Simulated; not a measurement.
# Ir3PrB2, r2SCAN with spin-orbit coupling: a self-consistent calculation at fixed positions

Program: an electronic-structure code (development build), plane waves with its own PAW datasets. The cell matches entry 1510724 of the Crystallography Open Database, at 0.984 times its volume per atom.

## Input

Lengths are in Å, energies in eV and positions fractional. Keys for the starting density, mixing and convergence are left out.

```yaml
crystal:
  lattice:
    - [2.740796, 4.747195, 0.0]
    - [-2.740796, 4.747195, 0.0]
    - [0.0, 0.0, 3.086821]
  atoms:
    - { symbol: Ir, position: [0.5, 0.5, 0.5], spin: 1, spin_axis: [0.5, 0.86603, 0.0] }
    - { symbol: Ir, position: [0.5, 0.0, 0.5], spin: 1, spin_axis: [0.5, 0.86603, 0.0] }
    - { symbol: Ir, position: [0.0, 0.5, 0.5], spin: 1, spin_axis: [0.5, 0.86603, 0.0] }
    - { symbol: Pr, position: [0.0, 0.0, 0.0], spin: 2, spin_axis: [0.5, 0.86603, 0.0] }
    - { symbol: B, position: [0.3333, 0.3334, 0.0] }
    - { symbol: B, position: [0.6666, 0.6667, 0.0] }
kpoints:
  mp_grid: { grid: [4, 4, 6], shift: [0.0, 0.0, 0.5] }
magnetization:
  noncollinear: true
  spin_orbit: true
scf:
  occupations: { method: fermi_dirac }
hamiltonian:
  pseudopotentials: { kind: paw_fr }
  xc: r2scan
basis:
  ecutwfc: 500
```

## Result

- Free energy: -43022.5762 eV per cell, -7170.4294 eV per atom (its zero depends on the PAW datasets)
- Energy extrapolated to zero smearing: -43022.5409 eV per cell
- Valence electrons: 70
- k-points at the start of the run: 60
- Spin: spinor wavefunctions
- Total spin moment of the cell: about (-1.0, -1.8, 0.0) μB

Electrons near each atom are the smooth valence density's integral over a sphere (radii in Å: Ir 1.40, Pr 1.40, B 1.15). The spheres may overlap, only waves up to 11 Å⁻¹ are summed, and the values aren't ionic charges. The spin moments are the program's own, under a smooth weight round each atom that overlaps its neighbours', so an atom can show some of a neighbour's spin and they needn't add up to the total.

| Atom | Electrons | Spin moment (x, y, z), μB |
|---|---|---|
| Ir 1 | 16.39 | 0.01, 0.02, 0.00 |
| Ir 2 | 16.39 | 0.01, 0.02, 0.00 |
| Ir 3 | 16.39 | 0.01, 0.02, 0.00 |
| Pr 4 | 10.57 | -0.94, -1.63, 0.00 |
| B 5 | 3.20 | 0.01, 0.01, 0.00 |
| B 6 | 3.20 | 0.01, 0.01, 0.00 |

Long-wave Fourier components of the smooth valence density, as the integral over the cell of the density times exp(-iG·r), in electrons:

| h k l | d, Å | Re | Im |
|---|---|---|---|
| 0 1 0 | 4.747 | -6.75 | 0.00 |
| 1 0 0 | 4.747 | -6.75 | 0.00 |
| 1 1 0 | 4.747 | -6.75 | 0.00 |
| 0 0 1 | 3.087 | -22.0 | 0.00 |
| 1 -1 0 | 2.741 | -2.08 | 0.00 |
| 1 2 0 | 2.741 | -2.08 | 0.00 |
| 2 1 0 | 2.741 | -2.08 | 0.00 |
| 0 1 1 | 2.588 | 11.8 | 0.00 |
| 0 1 -1 | 2.588 | 11.8 | 0.00 |
| 1 0 1 | 2.588 | 11.8 | 0.00 |
| 1 0 -1 | 2.588 | 11.8 | 0.00 |
| 1 1 1 | 2.588 | 11.8 | 0.00 |
| 1 1 -1 | 2.588 | 11.8 | 0.00 |
| 0 2 0 | 2.374 | 25.3 | 0.00 |

This state isn't known to be the ground state. An open f shell has many self-consistent states, and a run often ends in a higher one.
